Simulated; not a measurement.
# Ca2C2O6, PBEsol: a self-consistent calculation at fixed positions

Program: an electronic-structure code (development build), plane waves with its own PAW datasets. The cell matches entry 9014344 of the Crystallography Open Database, at 1.050 times its volume per atom.

## Input

Lengths are in Å, energies in eV and positions fractional. Keys for the starting density, mixing and convergence are left out.

```yaml
crystal:
  lattice:
    - [2.52842963, 1.45979325, 5.89964881]
    - [-2.52842963, 1.45979325, 5.89964881]
    - [0.0, -2.91957634, 5.89964881]
  atoms:
    - { symbol: Ca, position: [0.0, 0.0, 0.0] }
    - { symbol: Ca, position: [0.5, 0.5, 0.5] }
    - { symbol: C, position: [0.25, 0.25, 0.25] }
    - { symbol: C, position: [0.75, 0.75, 0.75] }
    - { symbol: O, position: [0.5, 0.0, 0.25] }
    - { symbol: O, position: [0.25, 0.5, 0.0] }
    - { symbol: O, position: [0.0, 0.25, 0.5] }
    - { symbol: O, position: [0.5, 0.0, 0.75] }
    - { symbol: O, position: [0.75, 0.5, 0.0] }
    - { symbol: O, position: [0.0, 0.75, 0.5] }
kpoints:
  mp_grid: { grid: [4, 4, 4], shift: [0.5, 0.5, 0.5] }
magnetization:
  spin_polarized: false
scf:
  occupations: { method: gaussian, width: 0.1457 }
  lower_state_search: "off"
hamiltonian:
  pseudopotentials: { kind: paw }
  xc: pbesol
basis:
  ecutwfc: 420
```

## Result

- Free energy: -7453.6672 eV per cell, -745.3667 eV per atom (its zero depends on the PAW datasets)
- Energy extrapolated to zero smearing: -7453.6672 eV per cell
- Valence electrons: 64
- k-points at the start of the run: 10
- Spin: not polarised

Electrons near each atom are the smooth valence density's integral over a sphere (radii in Å: Ca 1.40, C 1.06, O 0.95). The spheres may overlap, only waves up to 11 Å⁻¹ are summed, and the values aren't ionic charges.

| Atom | Electrons |
|---|---|
| Ca 1 | 8.43 |
| Ca 2 | 8.43 |
| C 3 | 6.24 |
| C 4 | 6.24 |
| O 5 | 5.99 |
| O 6 | 5.99 |
| O 7 | 5.99 |
| O 8 | 5.99 |
| O 9 | 5.99 |
| O 10 | 5.99 |

Long-wave Fourier components of the smooth valence density, as its integral over the cell times exp(-iG·r), in electrons:

| h k l | d, Å | Re | Im |
|---|---|---|---|
| 1 1 0 | 3.925 | -1.77 | 0.00 |
| 0 1 1 | 3.925 | -1.77 | 0.00 |
| 1 0 1 | 3.925 | -1.77 | 0.00 |
| 1 2 1 | 3.113 | 24.8 | 0.00 |
| 2 1 1 | 3.113 | 24.8 | 0.00 |
| 1 1 2 | 3.113 | 24.8 | 0.00 |
| 2 2 2 | 2.950 | -19.8 | 0.00 |
| 1 -1 0 | 2.528 | 4.83 | 0.00 |
| 0 1 -1 | 2.528 | 4.83 | 0.00 |
| 1 0 -1 | 2.528 | 4.83 | 0.00 |
| 1 2 0 | 2.324 | -14.6 | 0.00 |
| 2 1 0 | 2.324 | 14.6 | 0.00 |
| 0 2 1 | 2.324 | 14.6 | 0.00 |
| 2 0 1 | 2.324 | -14.6 | 0.00 |

This state isn't known to be the ground state.
